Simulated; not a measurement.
# DyN, r2SCAN: a self-consistent calculation at fixed positions

Program: an electronic-structure code (development build), plane waves with its own PAW datasets. The cell is a known structure type with other elements put in, then strained and with its atoms displaced. It was generated, and needn't be a real material.

## Input

Lengths are in Å, energies in eV and positions fractional. Keys for the starting density, mixing and convergence are left out.

```yaml
crystal:
  lattice:
    - [-0.032292, 2.522097, 2.569866]
    - [2.37879, -0.048059, 2.585633]
    - [2.335688, 2.494762, -0.004957]
  atoms:
    - { symbol: Dy, position: [0.997487, 0.016471, 0.988248] }
    - { symbol: "N", position: [0.499452, 0.499528, 0.492172] }
kpoints:
  mp_grid: { grid: [6, 6, 6], shift: [0.5, 0.0, 0.0] }
magnetization:
  spin_polarized: false
scf:
  occupations: { method: fermi_dirac }
  lower_state_search: standard
hamiltonian:
  pseudopotentials: { kind: paw }
  xc: r2scan
basis:
  ecutwfc: 500
```

## Result

- Free energy: -11001.5451 eV per cell, -5500.7725 eV per atom (its zero depends on the PAW datasets)
- Energy extrapolated to zero smearing: -11001.4268 eV per cell
- Valence electrons: 25
- k-points at the start of the run: 108
- Spin: not polarised

Electrons near each atom are the smooth valence density's integral over a sphere (radii in Å: Dy 1.40, N 1.02). The spheres may overlap, only waves up to 11 Å⁻¹ are summed, and the values aren't ionic charges.

| Atom | Electrons |
|---|---|
| Dy 1 | 17.87 |
| N 2 | 4.80 |

Long-wave Fourier components of the smooth valence density, as its integral over the cell times exp(-iG·r), in electrons:

| h k l | d, Å | Re | Im |
|---|---|---|---|
| 0 1 0 | 2.918 | 8.83 | -1.29 |
| 1 0 0 | 2.894 | 8.85 | 0.18 |
| 0 0 1 | 2.848 | 8.73 | 0.73 |
| 1 1 1 | 2.842 | 8.75 | -0.36 |
| 1 1 0 | 2.580 | 14.2 | -0.96 |
| 1 0 1 | 2.531 | 14.0 | 1.14 |
| 0 1 1 | 2.373 | 13.1 | -0.15 |
| 0 1 -1 | 1.814 | 9.02 | -1.40 |
| 2 1 1 | 1.800 | 9.02 | 0.11 |
| 1 -1 0 | 1.758 | 8.61 | 0.85 |
| 1 2 1 | 1.750 | 8.54 | -0.74 |
| 1 0 -1 | 1.743 | 8.51 | -0.48 |
| 1 1 2 | 1.705 | 8.18 | 0.56 |
| 1 2 0 | 1.550 | 4.66 | -1.12 |

This state isn't known to be the ground state.
